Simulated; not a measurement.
# Bi2Cd2Br2Se4, Hartree-Fock: a self-consistent calculation at fixed positions

Program: an electronic-structure code (development build), plane waves with its own PAW datasets. The cell is a known structure type with other elements put in, then strained and with its atoms displaced. It was generated, and needn't be a real material.

## Input

Lengths are in Å, energies in eV and positions fractional. Keys for the starting density, mixing and convergence are left out.

```yaml
crystal:
  lattice:
    - [-0.055723, 4.041916, 0.01194]
    - [7.0217, -2.111077, 0.169364]
    - [-0.066028, -0.031002, -9.875364]
  atoms:
    - { symbol: Bi, position: [0.305347, 0.559477, 0.298713] }
    - { symbol: Bi, position: [0.724646, 0.432255, 0.693003] }
    - { symbol: Cd, position: [0.003524, 0.998132, 0.502463] }
    - { symbol: Cd, position: [0.004759, 0.999319, 0.001869] }
    - { symbol: Br, position: [0.634878, 0.262777, 0.076839] }
    - { symbol: Br, position: [0.351887, 0.729837, 0.926401] }
    - { symbol: Se, position: [0.908867, 0.844501, 0.261728] }
    - { symbol: Se, position: [0.079039, 0.161674, 0.738811] }
    - { symbol: Se, position: [0.371782, 0.710657, 0.552298] }
    - { symbol: Se, position: [0.668037, 0.29457, 0.439877] }
kpoints:
  mp_grid: { grid: [4, 2, 1], shift: [0, 0, 0] }
magnetization:
  spin_polarized: false
scf:
  occupations: { method: fermi_dirac }
hamiltonian:
  pseudopotentials: { kind: paw }
  xc: hf
basis:
  ecutwfc: 420
```

## Result

The hybrid ran on the mesh above. Its free energy and density were then corrected to a 5×3×2 mesh, by adding the change that a PBE run showed between the two meshes.

- Free energy: -68127.1866 eV per cell, -6812.7187 eV per atom (its zero depends on the PAW datasets)
- Valence electrons: 148
- k-points at the start of the run: 6
- Spin: not polarised

Electrons near each atom are the smooth valence density's integral over a sphere (radii in Å: Bi 1.40, Cd 1.40, Br 1.40, Se 1.40). The spheres may overlap, only waves up to 11 Å⁻¹ are summed, and the values aren't ionic charges.

| Atom | Electrons |
|---|---|
| Bi 1 | 12.52 |
| Bi 2 | 12.53 |
| Cd 3 | 18.61 |
| Cd 4 | 18.40 |
| Br 5 | 6.17 |
| Br 6 | 6.16 |
| Se 7 | 15.14 |
| Se 8 | 15.14 |
| Se 9 | 15.11 |
| Se 10 | 15.12 |

Long-wave Fourier components of the smooth valence density, as its integral over the cell times exp(-iG·r), in electrons:

| h k l | d, Å | Re | Im |
|---|---|---|---|
| 0 0 1 | 9.870 | -28.5 | -0.99 |
| 0 1 0 | 6.991 | 19.9 | -0.49 |
| 0 1 -1 | 5.793 | -6.15 | -0.27 |
| 0 1 1 | 5.621 | 29.9 | 0.15 |
| 0 0 2 | 4.935 | 15.8 | -0.83 |
| 0 1 -2 | 4.094 | 25.6 | 2.44 |
| 0 1 2 | 3.973 | 27.3 | 0.85 |
| 1 -1 0 | 3.910 | 29.1 | 2.16 |
| 1 0 0 | 3.854 | 27.3 | 2.13 |
| 1 -1 1 | 3.638 | 5.77 | -3.04 |
| 1 -1 -1 | 3.632 | 11.0 | 0.03 |
| 1 0 -1 | 3.609 | 4.07 | -4.31 |
| 1 0 1 | 3.572 | 14.0 | -0.73 |
| 0 2 0 | 3.495 | 4.07 | 1.85 |

This state isn't known to be the ground state.
